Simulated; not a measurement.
# Li2S2Rb2C, r2SCAN: a self-consistent calculation at fixed positions

Program: an electronic-structure code (development build), plane waves with its own PAW datasets. The cell is a crystal's, with a point defect. It was generated, and needn't be a real material.

## Input

Lengths are in Å, energies in eV and positions fractional. Keys for the starting density, mixing and convergence are left out.

```yaml
crystal:
  lattice:
    - [4.471894, -0.07659, -0.013244]
    - [-0.07659, 4.557198, 0.008977]
    - [-0.021719, 0.014722, 7.531449]
  atoms:
    - { symbol: Li, position: [0.00276, 0.008873, 0.996855] }
    - { symbol: Li, position: [0.500837, 0.49572, 0.002667] }
    - { symbol: S, position: [0.993767, 0.510807, 0.185564] }
    - { symbol: S, position: [0.500941, 0.004547, 0.817476] }
    - { symbol: Rb, position: [0.003015, 0.486949, 0.654858] }
    - { symbol: Rb, position: [0.501928, 0.999158, 0.333877] }
    - { symbol: C, position: [0.34056, 0.184305, 0.95895] }
kpoints:
  mp_grid: { grid: [4, 4, 3], shift: [0.5, 0.0, 0.5] }
magnetization:
  spin_polarized: false
scf:
  occupations: { method: fermi_dirac }
  lower_state_search: "off"
hamiltonian:
  pseudopotentials: { kind: paw }
  xc: r2scan
total_charge: -2
basis:
  ecutwfc: 500
```

## Result

- Free energy: -9017.1384 eV per cell, -1288.1626 eV per atom (its zero depends on the PAW datasets)
- Energy extrapolated to zero smearing: -9017.1079 eV per cell
- Valence electrons: 42
- k-points at the start of the run: 24
- Spin: not polarised

Electrons near each atom are the smooth valence density's integral over a sphere (radii in Å: Li 1.40, S 1.32, Rb 1.40, C 1.06). The spheres may overlap, only waves up to 11 Å⁻¹ are summed, and the values aren't ionic charges.

| Atom | Electrons |
|---|---|
| Li 1 | 3.54 |
| Li 2 | 3.82 |
| S 3 | 5.39 |
| S 4 | 6.09 |
| Rb 5 | 7.58 |
| Rb 6 | 7.58 |
| C 7 | 4.42 |

Long-wave Fourier components of the smooth valence density, as its integral over the cell times exp(-iG·r), in electrons:

| h k l | d, Å | Re | Im |
|---|---|---|---|
| 0 0 1 | 7.531 | 5.25 | 0.61 |
| 0 1 0 | 4.555 | 1.27 | -3.70 |
| 1 0 0 | 4.470 | -1.72 | -2.82 |
| 0 1 1 | 3.904 | 2.92 | -4.59 |
| 0 1 -1 | 3.891 | 0.03 | -0.98 |
| 1 0 -1 | 3.854 | -2.88 | -4.45 |
| 1 0 1 | 3.834 | -1.03 | -0.72 |
| 0 0 2 | 3.766 | -2.72 | 1.09 |
| 1 -1 0 | 3.246 | -9.69 | -2.14 |
| 1 1 0 | 3.138 | -13.4 | 0.28 |
| 1 -1 -1 | 2.988 | 7.90 | -3.06 |
| 1 -1 1 | 2.974 | 7.36 | -1.72 |
| 0 1 2 | 2.908 | 1.28 | 8.98 |
| 1 1 -1 | 2.898 | 3.40 | 0.73 |

This state isn't known to be the ground state.
